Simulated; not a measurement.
# Tl4, r2SCANh: a self-consistent calculation at fixed positions

Program: an electronic-structure code (development build), plane waves with its own PAW datasets. The cell is strained, with displaced atoms. It was generated, and needn't be a real material.

## Input

Lengths are in Å, energies in eV and positions fractional. Keys for the starting density, mixing and convergence are left out.

```yaml
crystal:
  lattice:
    - [5.20956, 3.012191, 0.019805]
    - [-1.742338, 3.022269, 0.002356]
    - [0.013955, 0.012408, 5.560052]
  atoms:
    - { symbol: Tl, position: [0.166019, 0.616608, 0.220747] }
    - { symbol: Tl, position: [0.660266, 0.045902, 0.246224] }
    - { symbol: Tl, position: [0.35498, 0.044248, 0.750343] }
    - { symbol: Tl, position: [0.813949, 0.558197, 0.679953] }
kpoints:
  mp_grid: { grid: [2, 3, 2], shift: [0, 0, 0] }
magnetization:
  spin_polarized: false
scf:
  occupations: { method: methfessel_paxton, width: 0.0548 }
hamiltonian:
  pseudopotentials: { kind: paw }
  xc: r2scanh
basis:
  ecutwfc: 500
```

## Result

The hybrid ran on the mesh above. Its free energy and density were then corrected to a 3×5×3 mesh, by adding the change that an r2SCAN run showed between the two meshes.

- Free energy: -45829.7440 eV per cell, -11457.4360 eV per atom (its zero depends on the PAW datasets)
- Valence electrons: 52
- k-points at the start of the run: 8
- Spin: not polarised

Electrons near each atom are the smooth valence density's integral over a sphere (radii in Å: Tl 1.40). The spheres may overlap, only waves up to 11 Å⁻¹ are summed, and the values aren't ionic charges.

| Atom | Electrons |
|---|---|
| Tl 1 | 11.25 |
| Tl 2 | 11.28 |
| Tl 3 | 11.27 |
| Tl 4 | 11.28 |

Long-wave Fourier components of the smooth valence density, as its integral over the cell times exp(-iG·r), in electrons:

| h k l | d, Å | Re | Im |
|---|---|---|---|
| 1 0 0 | 6.018 | -2.74 | 1.22 |
| 0 0 1 | 5.560 | -2.29 | -0.81 |
| 1 0 1 | 4.097 | -1.23 | -6.79 |
| 1 0 -1 | 4.070 | -0.39 | -2.82 |
| 0 1 0 | 3.489 | 1.94 | 3.73 |
| 1 1 0 | 3.020 | -10.9 | 4.39 |
| 1 -1 0 | 3.016 | -14.7 | -6.70 |
| 2 0 0 | 3.009 | -12.9 | -0.59 |
| 0 1 1 | 2.957 | 4.16 | -1.00 |
| 0 1 -1 | 2.953 | -0.26 | 0.49 |
| 0 0 2 | 2.780 | -22.6 | -7.43 |
| 1 1 1 | 2.659 | 20.9 | -5.13 |
| 1 -1 1 | 2.654 | 15.6 | 10.6 |
| 2 0 1 | 2.654 | -19.0 | -2.70 |

This state isn't known to be the ground state.
